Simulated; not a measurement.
# BaHo2NiO5, r2SCAN: a self-consistent calculation at fixed positions

Program: an electronic-structure code (development build), plane waves with its own PAW datasets. The cell is a known structure type with other elements put in, then strained and with its atoms displaced. It was generated, and needn't be a real material.

## Input

Lengths are in Å, energies in eV and positions fractional. Keys for the starting density, mixing and convergence are left out.

```yaml
crystal:
  lattice:
    - [-0.026747, 5.671762, -0.037544]
    - [3.599851, -0.017369, -0.06372]
    - [1.88303, 2.86411, -5.522464]
  atoms:
    - { symbol: Ba, position: [0.985933, 0.983777, 0.97914] }
    - { symbol: Ho, position: [0.704672, 0.199819, 0.589675] }
    - { symbol: Ho, position: [0.301461, 0.822957, 0.407086] }
    - { symbol: Ni, position: [0.509858, 0.499669, 0.976355] }
    - { symbol: O, position: [0.096548, 0.297317, 0.313425] }
    - { symbol: O, position: [0.60713, 0.40486, 0.274132] }
    - { symbol: O, position: [0.893505, 0.651154, 0.705406] }
    - { symbol: O, position: [0.400363, 0.61554, 0.727606] }
    - { symbol: O, position: [0.534096, 0.983513, 0.981949] }
kpoints:
  mp_grid: { grid: [4, 5, 4], shift: [0.0, 0.5, 0.0] }
magnetization:
  spin_polarized: false
scf:
  occupations: { method: gaussian, width: 0.0966 }
  lower_state_search: standard
hamiltonian:
  pseudopotentials: { kind: paw }
  xc: r2scan
basis:
  ecutwfc: 500
```

## Result

- Free energy: -37318.9839 eV per cell, -4146.5538 eV per atom (its zero depends on the PAW datasets)
- Energy extrapolated to zero smearing: -37318.9025 eV per cell
- Valence electrons: 100
- k-points at the start of the run: 42
- Spin: not polarised

Electrons near each atom are the smooth valence density's integral over a sphere (radii in Å: Ba 1.40, Ho 1.40, Ni 1.38, O 0.95). The spheres may overlap, only waves up to 11 Å⁻¹ are summed, and the values aren't ionic charges.

| Atom | Electrons |
|---|---|
| Ba 1 | 7.48 |
| Ho 2 | 19.29 |
| Ho 3 | 19.18 |
| Ni 4 | 18.75 |
| O 5 | 5.75 |
| O 6 | 5.73 |
| O 7 | 5.77 |
| O 8 | 5.75 |
| O 9 | 5.92 |

Long-wave Fourier components of the smooth valence density, as its integral over the cell times exp(-iG·r), in electrons:

| h k l | d, Å | Re | Im |
|---|---|---|---|
| 0 0 1 | 5.469 | -6.83 | 3.86 |
| 1 0 1 | 5.063 | -25.6 | 0.71 |
| 1 0 0 | 5.007 | -25.2 | 3.43 |
| 0 1 1 | 3.454 | -11.4 | -0.78 |
| 0 1 0 | 3.382 | -6.17 | -0.12 |
| 1 0 2 | 3.086 | 9.28 | -1.99 |
| 1 -1 0 | 3.052 | -10.6 | -1.01 |
| 1 0 -1 | 3.048 | 5.28 | 3.86 |
| 1 1 1 | 3.025 | -17.3 | 4.42 |
| 2 0 1 | 2.836 | 28.7 | -0.43 |
| 0 0 2 | 2.734 | 14.9 | 6.59 |
| 1 -1 -1 | 2.691 | 33.0 | 0.56 |
| 1 1 2 | 2.689 | 33.4 | 3.56 |
| 1 -1 1 | 2.640 | 29.6 | 1.76 |

This state isn't known to be the ground state.
